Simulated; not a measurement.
# MnC2N2S2, PBEsol with spin-orbit coupling: a self-consistent calculation at fixed positions

Program: an electronic-structure code (development build), plane waves with its own PAW datasets. The cell is a known structure type with other elements put in, at an estimated volume. It was generated, and needn't be a real material.

## Input

Lengths are in Å, energies in eV and positions fractional. Keys for the starting density, mixing and convergence are left out.

```yaml
crystal:
  lattice:
    - [3.90558161, 0.0, 0.0]
    - [1.65611912, 5.17349279, 0.0]
    - [0.51986834, 1.10216132, 5.92764851]
  atoms:
    - { symbol: Mn, position: [0.0, 0.0, 0.0], spin: 4.5, spin_axis: [1.0, 0.0, 0.0] }
    - { symbol: C, position: [0.22451, 0.51547, 0.78756] }
    - { symbol: C, position: [0.77549, 0.48453, 0.21244] }
    - { symbol: "N", position: [0.84415, 0.28463, 0.15861] }
    - { symbol: "N", position: [0.15585, 0.71537, 0.84139] }
    - { symbol: S, position: [0.32667, 0.22294, 0.71543] }
    - { symbol: S, position: [0.67333, 0.77706, 0.28457] }
kpoints:
  mp_grid: { grid: [5, 4, 3], shift: [0.0, 0.0, 0.5] }
magnetization:
  noncollinear: true
  spin_orbit: true
scf:
  occupations: { method: fermi_dirac }
hamiltonian:
  pseudopotentials: { kind: paw_fr }
  xc: pbesol
basis:
  ecutwfc: 420
```

## Result

- Free energy: -6887.6379 eV per cell, -983.9483 eV per atom (its zero depends on the PAW datasets)
- Energy extrapolated to zero smearing: -6887.5916 eV per cell
- Valence electrons: 45
- k-points at the start of the run: 31
- Spin: spinor wavefunctions
- Total spin moment of the cell: about (1.6, 2.4, -1.0) μB

Electrons near each atom are the smooth valence density's integral over a sphere (radii in Å: Mn 1.40, C 1.06, N 1.02, S 1.32). The spheres may overlap, only waves up to 11 Å⁻¹ are summed, and the values aren't ionic charges. The spin moments are the program's own, under a smooth weight round each atom that overlaps its neighbours', so an atom can show some of a neighbour's spin and they needn't add up to the total.

| Atom | Electrons | Spin moment (x, y, z), μB |
|---|---|---|
| Mn 1 | 14.77 | 1.43, 2.12, -0.83 |
| C 2 | 4.94 | 0.01, 0.01, -0.01 |
| C 3 | 4.94 | 0.01, 0.01, -0.01 |
| N 4 | 5.46 | 0.07, 0.10, -0.04 |
| N 5 | 5.46 | 0.07, 0.10, -0.04 |
| S 6 | 5.62 | 0.02, 0.03, -0.01 |
| S 7 | 5.62 | 0.02, 0.03, -0.01 |

Long-wave Fourier components of the smooth valence density, as the integral over the cell of the density times exp(-iG·r), in electrons:

| h k l | d, Å | Re | Im |
|---|---|---|---|
| 0 0 1 | 5.928 | 17.8 | 0.00 |
| 0 1 0 | 5.086 | 6.15 | 0.00 |
| 0 1 1 | 4.264 | 9.88 | 0.00 |
| 1 0 0 | 3.718 | 13.6 | 0.00 |
| 0 1 -1 | 3.552 | 9.34 | 0.00 |
| 1 1 0 | 3.540 | 9.96 | 0.00 |
| 1 1 1 | 3.267 | 3.84 | 0.00 |
| 1 0 1 | 3.189 | 27.8 | 0.00 |
| 1 0 -1 | 3.112 | -0.62 | 0.00 |
| 0 0 2 | 2.964 | -0.85 | 0.00 |
| 1 1 -1 | 2.853 | 22.6 | 0.00 |
| 0 1 2 | 2.792 | 5.68 | 0.00 |
| 1 -1 0 | 2.652 | 6.26 | 0.00 |
| 0 2 0 | 2.543 | 3.87 | 0.00 |

This state isn't known to be the ground state.
